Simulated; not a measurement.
# CoCl2F2, revPBE: a self-consistent calculation at fixed positions

Program: an electronic-structure code (development build), plane waves with its own PAW datasets. The system is an isolated atom, molecule or cluster in a periodic box.

## Input

Lengths are in Å, energies in eV and positions fractional. Keys for the starting density, mixing and convergence are left out.

```yaml
crystal:
  lattice:
    - [12.880846, 0.0, 0.0]
    - [0.0, 13.360257, 0.0]
    - [0.0, 0.0, 13.158409]
  atoms:
    - { symbol: Co, position: [0.509639523, 0.542250907, 0.464954174] }
    - { symbol: Cl, position: [0.481681963, 0.621104667, 0.615292465] }
    - { symbol: Cl, position: [0.539833913, 0.378895333, 0.490938675] }
    - { symbol: F, position: [0.607002582, 0.604724849, 0.400117992] }
    - { symbol: F, position: [0.392997418, 0.557338667, 0.384707535] }
kpoints:
  mp_grid: { grid: [1, 1, 1], shift: [0.0, 0.0, 0.0] }
magnetization:
  spin_polarized: false
scf:
  occupations: { method: gaussian, width: 0.0189 }
  lower_state_search: "off"
hamiltonian:
  pseudopotentials: { kind: paw }
  xc: revpbe
basis:
  ecutwfc: 420
```

## Result

- Free energy: -8911.8995 eV per cell, -1782.3799 eV per atom (its zero depends on the PAW datasets)
- Energy extrapolated to zero smearing: -8911.8911 eV per cell
- Valence electrons: 45
- k-points at the start of the run: 1
- Spin: not polarised

Electrons near each atom are the smooth valence density's integral over a sphere (radii in Å: Co 1.39, Cl 1.28, F 0.96). The spheres may overlap, only waves up to 11 Å⁻¹ are summed, and the values aren't ionic charges.

| Atom | Electrons |
|---|---|
| Co 1 | 17.04 |
| Cl 2 | 6.04 |
| Cl 3 | 6.06 |
| F 4 | 6.62 |
| F 5 | 6.56 |

Long-wave Fourier components of the smooth valence density, as its integral over the cell times exp(-iG·r), in electrons:

| h k l | d, Å | Re | Im |
|---|---|---|---|
| 0 1 0 | 13.360 | -37.7 | 11.1 |
| 0 0 1 | 13.158 | -38.7 | -8.27 |
| 1 0 0 | 12.881 | -40.5 | 1.86 |
| 0 1 1 | 9.375 | 34.5 | -0.23 |
| 0 1 -1 | 9.375 | 30.8 | -16.3 |
| 1 1 0 | 9.273 | 34.3 | -10.4 |
| 1 -1 0 | 9.273 | 33.8 | 8.60 |
| 1 0 1 | 9.205 | 35.6 | 4.10 |
| 1 0 -1 | 9.205 | 34.7 | -8.56 |
| 1 1 1 | 7.580 | -30.8 | 2.97 |
| 1 1 -1 | 7.580 | -29.0 | 14.0 |
| 1 -1 1 | 7.580 | -28.4 | -12.9 |
| 1 -1 -1 | 7.580 | -30.5 | 1.43 |
| 0 2 0 | 6.680 | 20.7 | -18.8 |

This state isn't known to be the ground state.
